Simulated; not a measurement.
# Co2Br6Rb2, PBE: a self-consistent calculation at fixed positions

Program: an electronic-structure code (development build), plane waves with its own PAW datasets. The cell is a known structure type with other elements put in, at an estimated volume. It was generated, and needn't be a real material.

## Input

Lengths are in Å, energies in eV and positions fractional. Keys for the starting density, mixing and convergence are left out.

```yaml
crystal:
  lattice:
    - [0.0, 5.29695599, 5.29695599]
    - [5.29695599, 0.0, 5.29695599]
    - [5.29695599, 5.29695599, 0.0]
  symmetry: { detect: false, time_reversal: true }
  atoms:
    - { symbol: Co, position: [0.0, 0.0, 0.0], spin: 3.0 }
    - { symbol: Co, position: [0.5, 0.5, 0.5], spin: -3.0 }
    - { symbol: Br, position: [0.75, 0.25, 0.25] }
    - { symbol: Br, position: [0.25, 0.75, 0.75] }
    - { symbol: Br, position: [0.25, 0.75, 0.25] }
    - { symbol: Br, position: [0.75, 0.25, 0.75] }
    - { symbol: Br, position: [0.25, 0.25, 0.75] }
    - { symbol: Br, position: [0.75, 0.75, 0.25] }
    - { symbol: Rb, position: [0.25, 0.25, 0.25] }
    - { symbol: Rb, position: [0.75, 0.75, 0.75] }
kpoints:
  mp_grid: { grid: [3, 3, 3], shift: [0.0, 0.0, 0.0] }
magnetization:
  spin_polarized: true
scf:
  occupations: { method: fermi_dirac, width: 0.0271 }
hamiltonian:
  pseudopotentials: { kind: paw }
  xc: pbe
basis:
  ecutwfc: 420
```

## Result

- Free energy: -33494.5289 eV per cell, -3349.4529 eV per atom (its zero depends on the PAW datasets)
- Energy extrapolated to zero smearing: -33494.5288 eV per cell
- Valence electrons: 94
- k-points at the start of the run: 14
- Spin: collinear
- Total spin moment of the cell: about 0.0 μB

Electrons near each atom are the smooth valence density's integral over a sphere (radii in Å: Co 1.39, Br 1.40, Rb 1.40). The spheres may overlap, only waves up to 11 Å⁻¹ are summed, and the values aren't ionic charges. The spin moments are the program's own, from other spheres that don't overlap.

| Atom | Electrons | Spin moment, μB |
|---|---|---|
| Co 1 | 15.91 | 2.35 |
| Co 2 | 15.91 | -2.35 |
| Br 3 | 6.10 | 0.00 |
| Br 4 | 6.10 | 0.00 |
| Br 5 | 6.10 | 0.00 |
| Br 6 | 6.10 | 0.00 |
| Br 7 | 6.10 | 0.00 |
| Br 8 | 6.10 | 0.00 |
| Rb 9 | 7.40 | 0.00 |
| Rb 10 | 7.40 | 0.00 |

Long-wave Fourier components of the smooth valence density, as the integral over the cell of the density times exp(-iG·r), in electrons:

| h k l | d, Å | Re | Im |
|---|---|---|---|
| 0 1 1 | 5.297 | 27.3 | 0.00 |
| 1 0 1 | 5.297 | 27.3 | 0.00 |
| 1 1 0 | 5.297 | 27.3 | 0.00 |
| 0 1 -1 | 3.745 | 29.7 | 0.00 |
| 1 0 -1 | 3.745 | 29.7 | 0.00 |
| 1 1 2 | 3.745 | 29.7 | 0.00 |
| 1 2 1 | 3.745 | 29.7 | 0.00 |
| 1 -1 0 | 3.745 | 29.7 | 0.00 |
| 2 1 1 | 3.745 | 29.7 | 0.00 |
| 0 1 2 | 3.194 | 0.04 | 0.00 |
| 0 2 1 | 3.194 | -0.04 | 0.00 |
| 1 0 2 | 3.194 | 0.02 | 0.00 |
| 1 1 -1 | 3.194 | 0.02 | 0.00 |
| 1 2 0 | 3.194 | -0.02 | 0.00 |

This state isn't known to be the ground state.
